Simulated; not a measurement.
# Ge2Li2Al2, a composed functional: a self-consistent calculation at fixed positions

Program: an electronic-structure code (development build), plane waves with its own PAW datasets. The cell is a slab in vacuum. It was generated, and needn't be a real material.

## Input

Lengths are in Å, energies in eV and positions fractional. Keys for the starting density, mixing and convergence are left out.

```yaml
crystal:
  lattice:
    - [4.130341, 0.0, 0.0]
    - [2.134172, -3.875394, 0.0]
    - [0.0, 0.0, 19.205725]
  atoms:
    - { symbol: Ge, position: [0.669086, 0.676656, 0.092662] }
    - { symbol: Ge, position: [0.962676, 0.025064, 0.277701] }
    - { symbol: Li, position: [0.948046, 0.037784, 0.13816] }
    - { symbol: Li, position: [0.267598, 0.360827, 0.322111] }
    - { symbol: Al, position: [0.310239, 0.373763, 0.050041] }
    - { symbol: Al, position: [0.606662, 0.713921, 0.231348] }
kpoints:
  mp_grid: { grid: [5, 5, 1], shift: [0.0, 0.5, 0.0] }
magnetization:
  spin_polarized: false
scf:
  occupations: { method: cold, width: 0.0551 }
  lower_state_search: "off"
hamiltonian:
  pseudopotentials: { kind: paw }
  xc: { exchange: rpw86, correlation: vwn5 }
basis:
  ecutwfc: 420
```

## Result

- Free energy: -10266.7197 eV per cell, -1711.1200 eV per atom (its zero depends on the PAW datasets)
- Energy extrapolated to zero smearing: -10266.7197 eV per cell
- Valence electrons: 40
- k-points at the start of the run: 13
- Spin: not polarised

Electrons near each atom are the smooth valence density's integral over a sphere (radii in Å: Ge 1.40, Li 1.40, Al 1.40). The spheres may overlap, only waves up to 11 Å⁻¹ are summed, and the values aren't ionic charges.

| Atom | Electrons |
|---|---|
| Ge 1 | 13.13 |
| Ge 2 | 13.10 |
| Li 3 | 2.79 |
| Li 4 | 2.61 |
| Al 5 | 1.95 |
| Al 6 | 2.05 |

Long-wave Fourier components of the smooth valence density, as the integral over the cell of the density times exp(-iG·r), in electrons:

| h k l | d, Å | Re | Im |
|---|---|---|---|
| 0 0 1 | 19.206 | 12.9 | -29.9 |
| 0 0 2 | 9.603 | -9.97 | -10.4 |
| 0 0 3 | 6.402 | 4.96 | -1.92 |
| 0 0 4 | 4.801 | 0.16 | -18.7 |
| 0 1 0 | 3.875 | 5.89 | 6.51 |
| 0 0 5 | 3.841 | -21.1 | -8.44 |
| 0 1 1 | 3.799 | -2.10 | 0.34 |
| 0 1 -1 | 3.799 | -7.58 | 16.4 |
| 1 1 0 | 3.672 | 4.62 | -6.57 |
| 1 0 0 | 3.618 | 5.94 | 10.4 |
| 1 1 1 | 3.607 | -8.68 | -14.4 |
| 1 1 -1 | 3.607 | -2.23 | -0.31 |
| 0 1 2 | 3.594 | -1.78 | 10.6 |
| 0 1 -2 | 3.594 | -21.6 | -0.50 |

This state isn't known to be the ground state.
